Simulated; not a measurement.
# H2HgSe4, PBE: a self-consistent calculation at fixed positions

Program: an electronic-structure code (development build), plane waves with its own PAW datasets. The cell is a known structure type with other elements put in, then strained and with its atoms displaced. It was generated, and needn't be a real material.

## Input

Lengths are in Å, energies in eV and positions fractional. Keys for the starting density, mixing and convergence are left out.

```yaml
crystal:
  lattice:
    - [0.08462, 5.713608, -0.101323]
    - [5.512099, 0.08462, 0.269421]
    - [2.544892, 2.994437, -5.102828]
  atoms:
    - { symbol: H, position: [0.773278, 0.315654, 0.408796] }
    - { symbol: Hg, position: [0.953413, 0.977881, 0.994796] }
    - { symbol: Se, position: [0.395158, 0.373517, 0.729498] }
    - { symbol: Se, position: [0.563694, 0.055244, 0.328676] }
    - { symbol: Se, position: [0.854974, 0.887317, 0.698881] }
    - { symbol: Se, position: [0.156797, 0.591533, 0.3052] }
    - { symbol: H, position: [0.489677, 0.531821, 0.017392] }
kpoints:
  mp_grid: { grid: [4, 4, 4], shift: [0.5, 0.0, 0.0] }
magnetization:
  spin_polarized: false
scf:
  occupations: { method: fermi_dirac }
  lower_state_search: "off"
hamiltonian:
  pseudopotentials: { kind: paw }
  xc: pbe
basis:
  ecutwfc: 420
```

## Result

- Free energy: -35716.2852 eV per cell, -5102.3265 eV per atom (its zero depends on the PAW datasets)
- Energy extrapolated to zero smearing: -35716.1710 eV per cell
- Valence electrons: 86
- k-points at the start of the run: 32
- Spin: not polarised

Electrons near each atom are the smooth valence density's integral over a sphere (radii in Å: H 0.66, Hg 1.40, Se 1.40). The spheres may overlap, only waves up to 11 Å⁻¹ are summed, and the values aren't ionic charges.

| Atom | Electrons |
|---|---|
| H 1 | 0.44 |
| Hg 2 | 18.69 |
| Se 3 | 14.62 |
| Se 4 | 14.78 |
| Se 5 | 14.75 |
| Se 6 | 14.60 |
| H 7 | 0.45 |

Long-wave Fourier components of the smooth valence density, as its integral over the cell times exp(-iG·r), in electrons:

| h k l | d, Å | Re | Im |
|---|---|---|---|
| 0 0 1 | 5.165 | -0.47 | 1.68 |
| 1 0 1 | 5.080 | 9.44 | 4.84 |
| 0 1 0 | 5.059 | 17.5 | 3.63 |
| 1 0 0 | 4.917 | 7.63 | 1.88 |
| 0 1 1 | 4.662 | 14.9 | 1.75 |
| 1 1 1 | 4.024 | 12.9 | 1.79 |
| 1 -1 0 | 3.894 | 15.3 | 8.74 |
| 1 -1 1 | 3.263 | 22.2 | 42.1 |
| 1 1 0 | 3.246 | 5.50 | 46.7 |
| 1 1 2 | 3.107 | 12.1 | -32.7 |
| 0 1 -1 | 3.056 | 5.79 | 0.37 |
| 1 0 2 | 3.000 | 20.1 | 2.63 |
| 1 -1 -1 | 2.975 | 13.2 | -39.9 |
| 1 0 -1 | 2.900 | 18.6 | 0.92 |

This state isn't known to be the ground state.
